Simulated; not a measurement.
# Ta10As8P, a composed functional: a self-consistent calculation at fixed positions

Program: an electronic-structure code (development build), plane waves with its own PAW datasets. The cell is a crystal's, with a point defect. It was generated, and needn't be a real material.

## Input

Lengths are in Å, energies in eV and positions fractional. Keys for the starting density, mixing and convergence are left out.

```yaml
crystal:
  lattice:
    - [-0.060413, -0.027984, 7.225954]
    - [5.121621, -5.104441, 1.783328]
    - [5.157984, 5.110598, -1.86962]
  atoms:
    - { symbol: Ta, position: [0.008517, 0.007598, 9.0e-06] }
    - { symbol: Ta, position: [0.491504, 0.01229, 0.985423] }
    - { symbol: As, position: [0.150008, 0.769776, 0.33684] }
    - { symbol: As, position: [0.65165, 0.783854, 0.354603] }
    - { symbol: As, position: [0.020208, 0.678262, 0.7788] }
    - { symbol: As, position: [0.534904, 0.649933, 0.746745] }
    - { symbol: As, position: [0.341783, 0.228317, 0.65406] }
    - { symbol: As, position: [0.837954, 0.234511, 0.671428] }
    - { symbol: As, position: [0.489465, 0.330988, 0.237062] }
    - { symbol: As, position: [0.985418, 0.351362, 0.235702] }
    - { symbol: Ta, position: [0.188051, 0.932658, 0.677895] }
    - { symbol: Ta, position: [0.684469, 0.941479, 0.673707] }
    - { symbol: Ta, position: [0.143631, 0.322996, 0.938135] }
    - { symbol: Ta, position: [0.669406, 0.328808, 0.916534] }
    - { symbol: Ta, position: [0.322477, 0.061195, 0.327586] }
    - { symbol: Ta, position: [0.826782, 0.065223, 0.322192] }
    - { symbol: Ta, position: [0.323629, 0.676193, 0.045452] }
    - { symbol: Ta, position: [0.828206, 0.679808, 0.031227] }
    - { symbol: P, position: [0.080733, 0.449241, 0.574942] }
kpoints:
  mp_grid: { grid: [3, 3, 3], shift: [0.5, 0.0, 0.5] }
magnetization:
  spin_polarized: false
scf:
  occupations: { method: fermi_dirac }
  lower_state_search: "off"
hamiltonian:
  pseudopotentials: { kind: paw }
  xc: { exchange: r2scan, correlation: pbe }
basis:
  ecutwfc: 500
```

## Result

- Free energy: -139096.7334 eV per cell, -7320.8807 eV per atom (its zero depends on the PAW datasets)
- Energy extrapolated to zero smearing: -139096.5643 eV per cell
- Valence electrons: 255
- k-points at the start of the run: 14
- Spin: not polarised

Electrons near each atom are the smooth valence density's integral over a sphere (radii in Å: Ta 1.40, As 1.40, P 1.39). The spheres may overlap, only waves up to 11 Å⁻¹ are summed, and the values aren't ionic charges.

| Atom | Electrons |
|---|---|
| Ta 1 | 11.18 |
| Ta 2 | 11.08 |
| As 3 | 14.15 |
| As 4 | 14.16 |
| As 5 | 14.61 |
| As 6 | 14.20 |
| As 7 | 14.52 |
| As 8 | 14.36 |
| As 9 | 14.12 |
| As 10 | 14.20 |
| Ta 11 | 11.05 |
| Ta 12 | 11.12 |
| Ta 13 | 11.08 |
| Ta 14 | 11.11 |
| Ta 15 | 11.04 |
| Ta 16 | 10.97 |
| Ta 17 | 10.99 |
| Ta 18 | 11.04 |
| P 19 | 4.76 |

Long-wave Fourier components of the smooth valence density, as its integral over the cell times exp(-iG·r), in electrons:

| h k l | d, Å | Re | Im |
|---|---|---|---|
| 0 0 1 | 7.244 | 15.5 | 8.18 |
| 0 1 0 | 7.236 | 19.1 | -2.25 |
| 1 0 0 | 6.794 | 5.38 | -0.65 |
| 1 0 -1 | 5.730 | 7.14 | 0.67 |
| 1 1 0 | 5.645 | -3.56 | 0.15 |
| 0 1 1 | 5.139 | -18.2 | -2.41 |
| 0 1 -1 | 5.100 | -14.5 | 2.93 |
| 1 1 -1 | 4.971 | 1.62 | -1.19 |
| 1 -1 0 | 4.466 | -3.95 | -1.70 |
| 1 0 1 | 4.429 | 0.24 | 0.29 |
| 1 -1 -1 | 4.129 | -2.49 | -5.68 |
| 1 1 1 | 4.069 | 5.66 | 0.04 |
| 0 0 2 | 3.622 | -39.7 | 5.58 |
| 0 2 0 | 3.618 | -41.2 | 2.97 |

This state isn't known to be the ground state.
